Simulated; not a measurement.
# Ge8Gd4Li4, r2SCAN: a self-consistent calculation at fixed positions

Program: an electronic-structure code (development build), plane waves with its own PAW datasets. The cell is a known structure type with other elements put in, then strained and with its atoms displaced. It was generated, and needn't be a real material.

## Input

Lengths are in Å, energies in eV and positions fractional. Keys for the starting density, mixing and convergence are left out.

```yaml
crystal:
  lattice:
    - [7.872197, 0.02698, -0.006482]
    - [0.013277, 3.886871, -0.02547]
    - [-0.00884, -0.070582, 10.767512]
  atoms:
    - { symbol: Ge, position: [0.222854, 0.224191, 0.021692] }
    - { symbol: Ge, position: [0.271567, 0.783577, 0.56558] }
    - { symbol: Ge, position: [0.732379, 0.228704, 0.463934] }
    - { symbol: Ge, position: [0.765115, 0.655329, 0.971519] }
    - { symbol: Ge, position: [0.160618, 0.289622, 0.664305] }
    - { symbol: Ge, position: [0.33458, 0.739184, 0.166856] }
    - { symbol: Ge, position: [0.697952, 0.231255, 0.85388] }
    - { symbol: Ge, position: [0.7776, 0.730405, 0.322917] }
    - { symbol: Gd, position: [0.138238, 0.236636, 0.371466] }
    - { symbol: Gd, position: [0.368341, 0.770507, 0.834126] }
    - { symbol: Gd, position: [0.643137, 0.250579, 0.131949] }
    - { symbol: Gd, position: [0.831965, 0.782807, 0.625889] }
    - { symbol: Li, position: [0.489126, 0.234516, 0.595989] }
    - { symbol: Li, position: [0.998499, 0.793677, 0.116027] }
    - { symbol: Li, position: [0.988296, 0.324012, 0.88584] }
    - { symbol: Li, position: [0.510565, 0.839809, 0.388743] }
kpoints:
  mp_grid: { grid: [3, 5, 2], shift: [0.5, 0.5, 0.0] }
magnetization:
  spin_polarized: false
scf:
  occupations: { method: fermi_dirac }
  lower_state_search: standard
hamiltonian:
  pseudopotentials: { kind: paw }
  xc: r2scan
basis:
  ecutwfc: 500
```

## Result

- Free energy: -72604.1734 eV per cell, -4537.7608 eV per atom (its zero depends on the PAW datasets)
- Energy extrapolated to zero smearing: -72603.9215 eV per cell
- Valence electrons: 196
- k-points at the start of the run: 16
- Spin: not polarised

Electrons near each atom are the smooth valence density's integral over a sphere (radii in Å: Ge 1.40, Gd 1.40, Li 1.40). The spheres may overlap, only waves up to 11 Å⁻¹ are summed, and the values aren't ionic charges.

| Atom | Electrons |
|---|---|
| Ge 1 | 12.96 |
| Ge 2 | 13.25 |
| Ge 3 | 13.29 |
| Ge 4 | 13.45 |
| Ge 5 | 13.15 |
| Ge 6 | 12.93 |
| Ge 7 | 13.33 |
| Ge 8 | 13.12 |
| Gd 9 | 15.77 |
| Gd 10 | 15.85 |
| Gd 11 | 15.96 |
| Gd 12 | 15.89 |
| Li 13 | 2.95 |
| Li 14 | 2.80 |
| Li 15 | 3.06 |
| Li 16 | 3.01 |

Long-wave Fourier components of the smooth valence density, as its integral over the cell times exp(-iG·r), in electrons:

| h k l | d, Å | Re | Im |
|---|---|---|---|
| 0 0 1 | 10.767 | -0.70 | 3.16 |
| 1 0 0 | 7.872 | -4.00 | 5.86 |
| 1 0 -1 | 6.359 | -26.2 | 0.22 |
| 1 0 1 | 6.350 | -14.0 | 4.55 |
| 0 0 2 | 5.383 | 12.7 | -4.29 |
| 1 0 -2 | 4.447 | 21.1 | 6.12 |
| 1 0 2 | 4.440 | -11.8 | 7.03 |
| 2 0 0 | 3.936 | -76.4 | -5.38 |
| 0 1 0 | 3.887 | 2.05 | -2.11 |
| 2 0 -1 | 3.699 | 15.6 | 2.96 |
| 2 0 1 | 3.695 | -12.2 | -0.14 |
| 0 1 -1 | 3.671 | -3.78 | -3.93 |
| 0 1 1 | 3.640 | -13.0 | -2.50 |
| 0 0 3 | 3.589 | 2.94 | 4.75 |

This state isn't known to be the ground state.
